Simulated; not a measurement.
# Cl4Be2, r2SCAN: a self-consistent calculation at fixed positions

Program: an electronic-structure code (development build), plane waves with its own PAW datasets. The cell matches entry 1526848 of the Crystallography Open Database, at 0.991 times its volume per atom.

## Input

Lengths are in Å, energies in eV and positions fractional. Keys for the starting density, mixing and convergence are left out.

```yaml
crystal:
  lattice:
    - [0.0, 0.0, 5.210318]
    - [5.268133, 0.0, 0.0]
    - [2.634067, 4.887851, -2.605159]
  atoms:
    - { symbol: Cl, position: [0.11171, 0.09529, 0.22342] }
    - { symbol: Cl, position: [0.88829, 0.90471, 0.77658] }
    - { symbol: Cl, position: [0.38829, 0.31871, 0.77658] }
    - { symbol: Cl, position: [0.61171, 0.68129, 0.22342] }
    - { symbol: Be, position: [0.25, 0.0, 0.0] }
    - { symbol: Be, position: [0.75, 0.0, 0.0] }
kpoints:
  mp_grid: { grid: [4, 4, 4], shift: [0.0, 0.0, 0.5] }
magnetization:
  spin_polarized: false
scf:
  occupations: { method: cold, width: 0.0182 }
  lower_state_search: "off"
hamiltonian:
  pseudopotentials: { kind: paw }
  xc: r2scan
total_charge: -2
basis:
  ecutwfc: 500
```

## Result

- Free energy: -4515.2419 eV per cell, -752.5403 eV per atom (its zero depends on the PAW datasets)
- Energy extrapolated to zero smearing: -4515.2417 eV per cell
- Valence electrons: 34
- k-points at the start of the run: 17
- Spin: not polarised

Electrons near each atom are the smooth valence density's integral over a sphere (radii in Å: Cl 1.28, Be 1.31). The spheres may overlap, only waves up to 11 Å⁻¹ are summed, and the values aren't ionic charges.

| Atom | Electrons |
|---|---|
| Cl 1 | 6.44 |
| Cl 2 | 6.44 |
| Cl 3 | 6.44 |
| Cl 4 | 6.44 |
| Be 5 | 2.83 |
| Be 6 | 2.83 |

Long-wave Fourier components of the smooth valence density, as its integral over the cell times exp(-iG·r), in electrons:

| h k l | d, Å | Re | Im |
|---|---|---|---|
| 0 0 1 | 4.888 | 5.96 | 0.00 |
| 0 1 1 | 4.638 | 6.49 | 0.00 |
| 0 1 0 | 4.638 | 6.49 | 0.00 |
| 1 1 1 | 2.952 | -12.9 | 0.00 |
| 1 -1 -2 | 2.952 | -12.9 | 0.00 |
| 1 1 -1 | 2.952 | 12.9 | 0.00 |
| 1 -1 0 | 2.952 | 12.9 | 0.00 |
| 0 1 2 | 2.771 | -0.89 | 0.00 |
| 0 1 -1 | 2.771 | -0.89 | 0.00 |
| 0 2 1 | 2.634 | -8.98 | 0.00 |
| 2 0 -1 | 2.605 | 10.7 | 0.00 |
| 0 0 2 | 2.444 | -8.74 | 0.00 |
| 0 2 2 | 2.319 | -0.90 | 0.00 |
| 0 2 0 | 2.319 | -0.90 | 0.00 |

This state isn't known to be the ground state.
